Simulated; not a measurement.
# CaF6Mn, r2SCAN: a self-consistent calculation at fixed positions

Program: an electronic-structure code (development build), plane waves with its own PAW datasets. The cell is a known structure type with other elements put in, at an estimated volume. It was generated, and needn't be a real material.

## Input

Lengths are in Å, energies in eV and positions fractional. Keys for the starting density, mixing and convergence are left out.

```yaml
crystal:
  lattice:
    - [2.85648209, 1.64918676, 4.66461496]
    - [-2.85648209, 1.64918676, 4.66461496]
    - [-2.85648209, -4.94757023, 0.0]
  atoms:
    - { symbol: Ca, position: [0.0, 0.5, 0.5] }
    - { symbol: F, position: [0.468, 0.724, 0.234] }
    - { symbol: F, position: [0.958, 0.234, 0.724] }
    - { symbol: F, position: [0.958, 0.234, 0.234] }
    - { symbol: F, position: [0.532, 0.276, 0.766] }
    - { symbol: F, position: [0.042, 0.766, 0.766] }
    - { symbol: F, position: [0.042, 0.766, 0.276] }
    - { symbol: Mn, position: [0.0, 0.0, 0.0] }
kpoints:
  mp_grid: { grid: [5, 4, 4], shift: [0.0, 0.5, 0.5] }
magnetization:
  spin_polarized: true
scf:
  occupations: { method: fermi_dirac }
hamiltonian:
  pseudopotentials: { kind: paw }
  xc: r2scan
basis:
  ecutwfc: 500
```

## Result

- Free energy: -10591.5842 eV per cell, -1323.9480 eV per atom (its zero depends on the PAW datasets)
- Energy extrapolated to zero smearing: -10591.5842 eV per cell
- Valence electrons: 67
- k-points at the start of the run: 40
- Spin: collinear
- Total spin moment of the cell: about 3.0 μB

Electrons near each atom are the smooth valence density's integral over a sphere (radii in Å: Ca 1.40, F 0.96, Mn 1.40). The spheres may overlap, only waves up to 11 Å⁻¹ are summed, and the values aren't ionic charges. The spin moments are the program's own, from other spheres that don't overlap.

| Atom | Electrons | Spin moment, μB |
|---|---|---|
| Ca 1 | 8.75 | 0.00 |
| F 2 | 6.72 | 0.01 |
| F 3 | 6.72 | 0.01 |
| F 4 | 6.72 | 0.01 |
| F 5 | 6.72 | 0.01 |
| F 6 | 6.72 | 0.01 |
| F 7 | 6.72 | 0.01 |
| Mn 8 | 15.16 | 2.61 |

Long-wave Fourier components of the smooth valence density, as the integral over the cell of the density times exp(-iG·r), in electrons:

| h k l | d, Å | Re | Im |
|---|---|---|---|
| 1 1 0 | 4.665 | 18.6 | 0.00 |
| 1 0 -1 | 4.665 | 5.23 | 0.00 |
| 0 0 1 | 4.665 | 5.23 | 0.00 |
| 0 1 0 | 4.665 | 5.23 | 0.00 |
| 1 0 0 | 4.040 | 30.1 | 0.00 |
| 0 1 1 | 4.040 | 30.1 | 0.00 |
| 1 1 -1 | 4.040 | 30.1 | 0.00 |
| 1 1 1 | 2.857 | 5.26 | 0.00 |
| 2 1 -1 | 2.857 | 5.26 | 0.00 |
| 1 2 0 | 2.857 | 5.26 | 0.00 |
| 0 1 -1 | 2.857 | 4.43 | 0.00 |
| 1 -1 -1 | 2.857 | 4.43 | 0.00 |
| 1 0 -2 | 2.857 | 4.43 | 0.00 |
| 2 1 0 | 2.436 | 10.2 | 0.00 |

This state isn't known to be the ground state.
